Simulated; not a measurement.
# Ga10Mn4, a composed functional: a self-consistent calculation at fixed positions

Program: an electronic-structure code (development build), plane waves with its own PAW datasets. The cell is a slab in vacuum. It was generated, and needn't be a real material.

## Input

Lengths are in Å, energies in eV and positions fractional. Keys for the starting density, mixing and convergence are left out.

```yaml
crystal:
  lattice:
    - [9.091948, 0.0, 0.0]
    - [0.295362, 8.80318, 0.0]
    - [0.0, 0.0, 19.43371367]
  atoms:
    - { symbol: Ga, position: [0.553321, 0.999937, 0.50692754], spin: 0.0 }
    - { symbol: Ga, position: [0.037279, 0.5077, 0.44733371], spin: 0.0 }
    - { symbol: Ga, position: [0.292693, 0.046611, 0.56209653], spin: 0.0 }
    - { symbol: Ga, position: [0.921213, 0.214376, 0.47383804], spin: 0.0 }
    - { symbol: Ga, position: [0.818134, 0.924837, 0.48951321], spin: 0.0 }
    - { symbol: Ga, position: [0.067489, 0.786737, 0.43738424], spin: 0.0 }
    - { symbol: Ga, position: [0.749329, 0.451952, 0.49581331], spin: 0.0 }
    - { symbol: Ga, position: [0.500927, 0.296491, 0.53181838], spin: 0.0 }
    - { symbol: Ga, position: [0.368952, 0.515999, 0.54521737], spin: 0.0 }
    - { symbol: Ga, position: [0.601338, 0.732749, 0.50294898], spin: 0.0 }
    - { symbol: Mn, position: [0.752148, 0.175024, 0.56261576], spin: 4.5 }
    - { symbol: Mn, position: [0.83835, 0.665699, 0.53983191], spin: 4.5 }
    - { symbol: Mn, position: [0.304282, 0.833217, 0.47749354], spin: 4.5 }
    - { symbol: Mn, position: [0.207773, 0.29832, 0.50691467], spin: 4.5 }
kpoints:
  mp_grid: { grid: [2, 2, 1], shift: [0.5, 0.0, 0.0] }
magnetization:
  spin_polarized: true
scf:
  occupations: { method: fermi_dirac }
hamiltonian:
  pseudopotentials: { kind: paw }
  xc:
    exchange: { pbe: { weight: 1.0, kappa: 0.855, mu: 0.1726 } }
    correlation: lyp
efield:
  axis: 3
  dipole_correction: true
  amplitude: -0.008
basis:
  ecutwfc: 420
```

## Result

- Free energy: -53141.0817 eV per cell, -3795.7916 eV per atom (its zero depends on the PAW datasets)
- Energy extrapolated to zero smearing: -53140.8884 eV per cell
- Valence electrons: 190
- k-points at the start of the run: 2
- Spin: collinear
- Total spin moment of the cell: about 14.8 μB

Electrons near each atom are the smooth valence density's integral over a sphere (radii in Å: Ga 1.40, Mn 1.40). The spheres may overlap, only waves up to 11 Å⁻¹ are summed, and the values aren't ionic charges. The spin moments are the program's own, from other spheres that don't overlap.

| Atom | Electrons | Spin moment, μB |
|---|---|---|
| Ga 1 | 12.14 | -0.01 |
| Ga 2 | 11.86 | -0.02 |
| Ga 3 | 11.89 | -0.04 |
| Ga 4 | 11.96 | -0.04 |
| Ga 5 | 12.09 | -0.02 |
| Ga 6 | 11.95 | 0.00 |
| Ga 7 | 12.11 | -0.02 |
| Ga 8 | 12.13 | -0.02 |
| Ga 9 | 11.93 | -0.01 |
| Ga 10 | 12.11 | -0.04 |
| Mn 11 | 14.17 | 3.42 |
| Mn 12 | 14.33 | 3.13 |
| Mn 13 | 14.06 | 3.51 |
| Mn 14 | 14.08 | 3.62 |

Long-wave Fourier components of the smooth valence density, as its integral over the cell times exp(-iG·r), in electrons:

| h k l | d, Å | Re | Im |
|---|---|---|---|
| 0 0 1 | 19.434 | -182 | 7.35 |
| 0 0 2 | 9.717 | 162 | -13.4 |
| 1 0 0 | 9.087 | 0.23 | 11.2 |
| 0 1 0 | 8.803 | 1.55 | -0.99 |
| 1 0 1 | 8.232 | -3.01 | -25.6 |
| 1 0 -1 | 8.232 | 4.54 | 2.75 |
| 0 1 1 | 8.019 | 8.96 | 3.26 |
| 0 1 -1 | 8.019 | -11.5 | -1.55 |
| 1 0 2 | 6.637 | 3.34 | 38.3 |
| 1 0 -2 | 6.637 | -10.4 | -13.9 |
| 0 1 2 | 6.524 | -17.8 | -4.31 |
| 0 1 -2 | 6.524 | 19.0 | 3.35 |
| 0 0 3 | 6.478 | -132 | 17.1 |
| 1 1 0 | 6.431 | -10.6 | 3.60 |

This state isn't known to be the ground state.
